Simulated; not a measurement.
# Pb2InCe, r2SCAN: a self-consistent calculation at fixed positions

Program: an electronic-structure code (development build), plane waves with its own PAW datasets. The cell is a known structure type with other elements put in, then strained and with its atoms displaced. It was generated, and needn't be a real material.

## Input

Lengths are in Å, energies in eV and positions fractional. Keys for the starting density, mixing and convergence are left out.

```yaml
crystal:
  lattice:
    - [0.027382, 3.701696, 3.690336]
    - [3.720987, -0.00374, 3.721458]
    - [3.704494, 3.716325, 0.012753]
  atoms:
    - { symbol: Pb, position: [0.240965, 0.253272, 0.245129] }
    - { symbol: Pb, position: [0.763441, 0.735307, 0.746941] }
    - { symbol: In, position: [0.487745, 0.503738, 0.509977] }
    - { symbol: Ce, position: [0.003964, 0.993821, 0.995901] }
kpoints:
  mp_grid: { grid: [4, 4, 4], shift: [0.5, 0.5, 0.0] }
magnetization:
  spin_polarized: false
scf:
  occupations: { method: gaussian, width: 0.2959 }
  lower_state_search: standard
hamiltonian:
  pseudopotentials: { kind: paw }
  xc: r2scan
basis:
  ecutwfc: 500
```

## Result

- Free energy: -36043.5214 eV per cell, -9010.8804 eV per atom (its zero depends on the PAW datasets)
- Energy extrapolated to zero smearing: -36043.3754 eV per cell
- Valence electrons: 53
- k-points at the start of the run: 32
- Spin: not polarised

Electrons near each atom are the smooth valence density's integral over a sphere (radii in Å: Pb 1.40, In 1.40, Ce 1.40). The spheres may overlap, only waves up to 11 Å⁻¹ are summed, and the values aren't ionic charges.

| Atom | Electrons |
|---|---|
| Pb 1 | 12.22 |
| Pb 2 | 12.22 |
| In 3 | 11.46 |
| Ce 4 | 9.43 |

Long-wave Fourier components of the smooth valence density, as its integral over the cell times exp(-iG·r), in electrons:

| h k l | d, Å | Re | Im |
|---|---|---|---|
| 0 1 0 | 4.296 | -3.64 | 0.47 |
| 1 1 1 | 4.290 | -2.91 | 0.35 |
| 0 0 1 | 4.270 | -2.38 | 0.79 |
| 1 0 0 | 4.248 | -1.08 | -0.94 |
| 1 0 1 | 3.711 | -3.12 | -0.07 |
| 1 1 0 | 3.699 | -3.19 | 0.16 |
| 0 1 1 | 3.699 | -3.16 | -1.46 |
| 1 2 1 | 2.631 | 23.0 | 1.12 |
| 0 1 -1 | 2.626 | 22.9 | 0.45 |
| 1 1 2 | 2.624 | 22.9 | 0.67 |
| 1 -1 0 | 2.616 | 22.7 | -0.19 |
| 2 1 1 | 2.613 | 22.8 | 0.92 |
| 1 0 -1 | 2.600 | 22.6 | 0.25 |
| 1 2 0 | 2.241 | -2.76 | -0.01 |

This state isn't known to be the ground state.
